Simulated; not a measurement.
# Li4Mn2Si2O8, PBE: a self-consistent calculation at fixed positions

Program: an electronic-structure code (development build), plane waves with its own PAW datasets. The cell is strained, with displaced atoms. It was generated, and needn't be a real material.

## Input

Lengths are in Å, energies in eV and positions fractional. Keys for the starting density, mixing and convergence are left out.

```yaml
crystal:
  lattice:
    - [6.346244, 0.177145, -0.115137]
    - [0.150613, 5.544565, -0.054207]
    - [-0.090612, -0.050176, 4.989428]
  atoms:
    - { symbol: Li, position: [0.748115, 0.823078, 0.004279] }
    - { symbol: Li, position: [0.750401, 0.173294, 0.490031] }
    - { symbol: Li, position: [0.252206, 0.832069, 0.004805] }
    - { symbol: Li, position: [0.248245, 0.171284, 0.497822] }
    - { symbol: Mn, position: [0.4968, 0.337562, 0.999042] }
    - { symbol: Mn, position: [0.996309, 0.675643, 0.494642] }
    - { symbol: Si, position: [0.996498, 0.326579, 0.978486] }
    - { symbol: Si, position: [0.504009, 0.679502, 0.483847] }
    - { symbol: O, position: [0.50052, 0.683726, 0.167915] }
    - { symbol: O, position: [0.999251, 0.311978, 0.659647] }
    - { symbol: O, position: [0.489774, 0.382328, 0.584844] }
    - { symbol: O, position: [0.001203, 0.620136, 0.081581] }
    - { symbol: O, position: [0.783868, 0.178211, 0.103571] }
    - { symbol: O, position: [0.711479, 0.818549, 0.599761] }
    - { symbol: O, position: [0.204897, 0.178752, 0.106453] }
    - { symbol: O, position: [0.287797, 0.820637, 0.596547] }
kpoints:
  mp_grid: { grid: [3, 3, 4], shift: [0.0, 0.5, 0.5] }
magnetization:
  spin_polarized: false
scf:
  occupations: { method: fermi_dirac }
  lower_state_search: "off"
hamiltonian:
  pseudopotentials: { kind: paw }
  xc: pbe
basis:
  ecutwfc: 420
```

## Result

- Free energy: -14436.6300 eV per cell, -902.2894 eV per atom (its zero depends on the PAW datasets)
- Energy extrapolated to zero smearing: -14436.3265 eV per cell
- Valence electrons: 98
- k-points at the start of the run: 18
- Spin: not polarised

Electrons near each atom are the smooth valence density's integral over a sphere (radii in Å: Li 1.40, Mn 1.40, Si 1.40, O 0.95). The spheres may overlap, only waves up to 11 Å⁻¹ are summed, and the values aren't ionic charges.

| Atom | Electrons |
|---|---|
| Li 1 | 3.47 |
| Li 2 | 3.47 |
| Li 3 | 3.47 |
| Li 4 | 3.58 |
| Mn 5 | 14.34 |
| Mn 6 | 14.34 |
| Si 7 | 6.68 |
| Si 8 | 6.95 |
| O 9 | 5.87 |
| O 10 | 5.84 |
| O 11 | 5.73 |
| O 12 | 5.76 |
| O 13 | 5.74 |
| O 14 | 5.81 |
| O 15 | 5.81 |
| O 16 | 5.80 |

Long-wave Fourier components of the smooth valence density, as its integral over the cell times exp(-iG·r), in electrons:

| h k l | d, Å | Re | Im |
|---|---|---|---|
| 1 0 0 | 6.336 | 0.09 | -0.13 |
| 0 1 0 | 5.537 | -13.5 | 0.60 |
| 0 0 1 | 4.986 | -0.49 | -1.03 |
| 1 1 0 | 4.287 | 0.39 | 10.6 |
| 1 -1 0 | 4.061 | 1.70 | -10.4 |
| 1 0 -1 | 3.988 | -12.9 | -0.74 |
| 1 0 1 | 3.853 | -12.6 | 0.59 |
| 0 1 -1 | 3.740 | -2.11 | -19.2 |
| 0 1 1 | 3.672 | 0.36 | -19.3 |
| 1 1 -1 | 3.314 | 7.25 | 1.02 |
| 1 1 1 | 3.191 | 7.24 | -0.98 |
| 2 0 0 | 3.168 | 17.8 | 0.80 |
| 1 -1 -1 | 3.163 | 6.88 | 0.80 |
| 1 -1 1 | 3.135 | 6.54 | -0.38 |

This state isn't known to be the ground state.
